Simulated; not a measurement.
# P4ErV2, r2SCAN +U: a self-consistent calculation at fixed positions

Program: an electronic-structure code (development build), plane waves with its own PAW datasets. The cell is a known structure type with other elements put in, at an estimated volume. It was generated, and needn't be a real material.

## Input

Lengths are in Å, energies in eV and positions fractional. Keys for the starting density, mixing and convergence are left out.

```yaml
crystal:
  lattice:
    - [0.0, 0.0, 5.26895851]
    - [3.31259179, -3.31259179, 2.63447926]
    - [3.31259179, 3.31259179, -2.63447926]
  atoms:
    - { symbol: P, position: [0.302, 0.0, 0.604] }
    - { symbol: P, position: [0.302, 0.396, 0.0] }
    - { symbol: P, position: [0.698, 0.0, 0.396] }
    - { symbol: P, position: [0.698, 0.604, 0.0] }
    - { symbol: Er, position: [0.0, 0.0, 0.0], spin: 3.0 }
    - { symbol: V, position: [0.75, 0.5, 0.5], spin: -2.0 }
    - { symbol: V, position: [0.25, 0.5, 0.5], spin: 2.0 }
kpoints:
  mp_grid: { grid: [5, 4, 4], shift: [0.0, 0.5, 0.5] }
magnetization:
  spin_polarized: true
scf:
  occupations: { method: fermi_dirac }
hamiltonian:
  pseudopotentials: { kind: paw }
  xc: r2scan
  hubbard:
    projectors: all-electron-ortho-atomic
    sites:
      - { species: Er, l: f, u_eff: 5.03 }
      - { species: V, l: d, u_eff: 4.45 }
basis:
  ecutwfc: 500
```

## Result

- Free energy: -20966.7893 eV per cell, -2995.2556 eV per atom (its zero depends on the PAW datasets)
- Energy extrapolated to zero smearing: -20966.7442 eV per cell
- Valence electrons: 68
- k-points at the start of the run: 40 (the crystal's symmetry wasn't imposed)
- Spin: collinear
- Total spin moment of the cell: about 3.0 μB

Electrons near each atom are the smooth valence density's integral over a sphere (radii in Å: P 1.39, Er 1.40, V 1.40). The spheres may overlap, only waves up to 11 Å⁻¹ are summed, and the values aren't ionic charges. The spin moments are the program's own, from other spheres that don't overlap.

| Atom | Electrons | Spin moment, μB |
|---|---|---|
| P 1 | 4.58 | -0.04 |
| P 2 | 4.58 | 0.00 |
| P 3 | 4.58 | 0.03 |
| P 4 | 4.58 | -0.01 |
| Er 5 | 19.82 | 3.03 |
| V 6 | 12.06 | -2.46 |
| V 7 | 12.05 | 2.46 |

Long-wave Fourier components of the smooth valence density, as its integral over the cell times exp(-iG·r), in electrons:

| h k l | d, Å | Re | Im |
|---|---|---|---|
| 0 0 1 | 4.685 | -1.85 | 0.00 |
| 0 1 0 | 4.685 | -1.84 | 0.00 |
| 1 1 -1 | 4.124 | 13.3 | 0.00 |
| 1 0 -1 | 4.124 | 13.3 | 0.00 |
| 1 1 0 | 4.124 | 13.3 | 0.00 |
| 1 0 0 | 4.124 | 13.3 | 0.00 |
| 0 1 -1 | 3.313 | 26.2 | 0.00 |
| 0 1 1 | 3.313 | 26.2 | 0.00 |
| 2 1 -1 | 2.635 | 3.16 | 0.00 |
| 1 1 -2 | 2.583 | 14.0 | 0.00 |
| 1 2 -1 | 2.583 | 14.0 | 0.00 |
| 1 0 -2 | 2.583 | 14.0 | 0.00 |
| 1 2 0 | 2.583 | 14.0 | 0.00 |
| 1 -1 -1 | 2.583 | 14.0 | 0.00 |

This state isn't known to be the ground state. An open f shell has many self-consistent states, and a run often ends in a higher one.
